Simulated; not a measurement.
# Sc2Nb6, r2SCAN +U: a self-consistent calculation at fixed positions

Program: an electronic-structure code (development build), plane waves with its own PAW datasets. The cell is a known structure type with other elements put in, at an estimated volume. It was generated, and needn't be a real material.

## Input

Lengths are in Å, energies in eV and positions fractional. Keys for the starting density, mixing and convergence are left out.

```yaml
crystal:
  lattice:
    - [5.27015, 0.0, 0.0]
    - [0.0, 5.27015, 0.0]
    - [0.0, 0.0, 5.27015]
  atoms:
    - { symbol: Sc, position: [0.0, 0.0, 0.0] }
    - { symbol: Sc, position: [0.5, 0.5, 0.5] }
    - { symbol: Nb, position: [0.25, 0.0, 0.5] }
    - { symbol: Nb, position: [0.5, 0.75, 0.0] }
    - { symbol: Nb, position: [0.75, 0.0, 0.5] }
    - { symbol: Nb, position: [0.5, 0.25, 0.0] }
    - { symbol: Nb, position: [0.0, 0.5, 0.75] }
    - { symbol: Nb, position: [0.0, 0.5, 0.25] }
kpoints:
  mp_grid: { grid: [4, 4, 4], shift: [0.5, 0.5, 0.5] }
magnetization:
  spin_polarized: false
scf:
  occupations: { method: fermi_dirac }
  lower_state_search: "off"
hamiltonian:
  pseudopotentials: { kind: paw }
  xc: r2scan
  hubbard:
    projectors: all-electron-ortho-atomic
    sites: [{ species: Nb, l: d, u: 1.9, j: 0.59 }]
basis:
  ecutwfc: 500
```

## Result

- Free energy: -31651.7623 eV per cell, -3956.4703 eV per atom (its zero depends on the PAW datasets)
- Energy extrapolated to zero smearing: -31651.6165 eV per cell
- Valence electrons: 100
- k-points at the start of the run: 4
- Spin: not polarised

Electrons near each atom are the smooth valence density's integral over a sphere (radii in Å: Sc 1.40, Nb 1.40). The spheres may overlap, only waves up to 11 Å⁻¹ are summed, and the values aren't ionic charges.

| Atom | Electrons |
|---|---|
| Sc 1 | 9.90 |
| Sc 2 | 9.90 |
| Nb 3 | 11.47 |
| Nb 4 | 11.47 |
| Nb 5 | 11.47 |
| Nb 6 | 11.47 |
| Nb 7 | 11.47 |
| Nb 8 | 11.47 |

Eigenvalues of the Hubbard occupation matrices (for one spin):

- Nb 3 4d: 0.39 0.44 0.44 0.46 0.48
- Nb 4 4d: 0.39 0.44 0.44 0.46 0.48
- Nb 5 4d: 0.39 0.44 0.44 0.46 0.48
- Nb 6 4d: 0.39 0.44 0.44 0.46 0.48
- Nb 7 4d: 0.39 0.44 0.44 0.46 0.48
- Nb 8 4d: 0.39 0.44 0.44 0.46 0.48

Long-wave Fourier components of the smooth valence density, as its integral over the cell times exp(-iG·r), in electrons:

| h k l | d, Å | Re | Im |
|---|---|---|---|
| 0 1 1 | 3.727 | -1.80 | 0.00 |
| 0 1 -1 | 3.727 | -1.80 | 0.00 |
| 1 0 1 | 3.727 | -1.80 | 0.00 |
| 1 0 -1 | 3.727 | -1.80 | 0.00 |
| 1 1 0 | 3.727 | -1.80 | 0.00 |
| 1 -1 0 | 3.727 | -1.80 | 0.00 |
| 0 0 2 | 2.635 | 22.8 | 0.00 |
| 0 2 0 | 2.635 | 22.8 | 0.00 |
| 2 0 0 | 2.635 | 22.8 | 0.00 |
| 0 1 2 | 2.357 | 19.5 | 0.00 |
| 0 1 -2 | 2.357 | 19.5 | 0.00 |
| 0 2 1 | 2.357 | -19.5 | 0.00 |
| 0 2 -1 | 2.357 | -19.5 | 0.00 |
| 1 0 2 | 2.357 | -19.5 | 0.00 |

This state isn't known to be the ground state.
